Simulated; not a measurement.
# W2O9PbNb2, PBE +U: a self-consistent calculation at fixed positions

Program: an electronic-structure code (development build), plane waves with its own PAW datasets. The cell is a known structure type with other elements put in, at an estimated volume. It was generated, and needn't be a real material.

## Input

Lengths are in Å, energies in eV and positions fractional. Keys for the starting density, mixing and convergence are left out.

```yaml
crystal:
  lattice:
    - [-2.570636, 2.575785, 0.0]
    - [2.570636, 0.0, 11.949806]
    - [2.570636, 2.575785, 0.0]
  atoms:
    - { symbol: W, position: [0.202, 0.404, 0.798], spin: 1.0 }
    - { symbol: W, position: [0.798, 0.596, 0.202], spin: 1.0 }
    - { symbol: O, position: [0.25, 0.5, 0.25] }
    - { symbol: O, position: [0.5, 0.0, 0.5] }
    - { symbol: Pb, position: [0.0, 0.0, 0.0] }
    - { symbol: O, position: [0.088, 0.176, 0.412] }
    - { symbol: O, position: [0.412, 0.824, 0.088] }
    - { symbol: Nb, position: [0.412, 0.824, 0.588], spin: 1.0 }
    - { symbol: Nb, position: [0.588, 0.176, 0.412], spin: 1.0 }
    - { symbol: O, position: [0.324, 0.648, 0.676] }
    - { symbol: O, position: [0.676, 0.352, 0.324] }
    - { symbol: O, position: [0.912, 0.824, 0.588] }
    - { symbol: O, position: [0.588, 0.176, 0.912] }
    - { symbol: O, position: [0.75, 0.5, 0.75] }
kpoints:
  mp_grid: { grid: [5, 2, 5], shift: [0.5, 0.0, 0.5] }
magnetization:
  spin_polarized: true
scf:
  occupations: { method: cold, width: 0.1828 }
hamiltonian:
  pseudopotentials: { kind: paw }
  xc: pbe
  hubbard:
    sites:
      - { species: Nb, l: d, u_eff: 2.71 }
      - { species: W, l: d, u_eff: 3.62 }
    projectors: all-electron-ortho-atomic
basis:
  ecutwfc: 420
```

## Result

- Free energy: -46869.4370 eV per cell, -3347.8169 eV per atom (its zero depends on the PAW datasets)
- Energy extrapolated to zero smearing: -46869.4368 eV per cell
- Valence electrons: 122
- k-points at the start of the run: 18
- Spin: collinear
- Total spin moment of the cell: about 6.0 μB

Electrons near each atom are the smooth valence density's integral over a sphere (radii in Å: W 1.40, O 0.95, Pb 1.40, Nb 1.40). The spheres may overlap, only waves up to 11 Å⁻¹ are summed, and the values aren't ionic charges. The spin moments are the program's own, from other spheres that don't overlap.

| Atom | Electrons | Spin moment, μB |
|---|---|---|
| W 1 | 12.09 | 1.54 |
| W 2 | 12.09 | 1.54 |
| O 3 | 5.75 | -0.14 |
| O 4 | 5.76 | 0.00 |
| Pb 5 | 11.92 | 0.01 |
| O 6 | 6.00 | -0.01 |
| O 7 | 6.00 | -0.01 |
| Nb 8 | 13.14 | 0.15 |
| Nb 9 | 13.14 | 0.15 |
| O 10 | 5.60 | -0.08 |
| O 11 | 5.60 | -0.08 |
| O 12 | 6.00 | -0.01 |
| O 13 | 6.00 | -0.01 |
| O 14 | 5.75 | -0.14 |

Long-wave Fourier components of the smooth valence density, as its integral over the cell times exp(-iG·r), in electrons:

| h k l | d, Å | Re | Im |
|---|---|---|---|
| 0 1 0 | 11.950 | 0.04 | 0.00 |
| 0 2 0 | 5.975 | 7.15 | 0.00 |
| 0 3 0 | 3.983 | -18.8 | 0.00 |
| 0 0 1 | 3.598 | -9.03 | 0.00 |
| 0 1 1 | 3.598 | -9.03 | 0.00 |
| 1 0 0 | 3.598 | -9.03 | 0.00 |
| 1 -1 0 | 3.598 | -9.03 | 0.00 |
| 0 1 -1 | 3.310 | 1.55 | 0.00 |
| 0 2 1 | 3.310 | 1.56 | 0.00 |
| 1 1 0 | 3.310 | 1.55 | 0.00 |
| 1 -2 0 | 3.310 | 1.56 | 0.00 |
| 0 4 0 | 2.987 | -6.30 | 0.00 |
| 0 2 -1 | 2.895 | 22.2 | 0.00 |
| 0 3 1 | 2.895 | 22.2 | 0.00 |

This state isn't known to be the ground state.
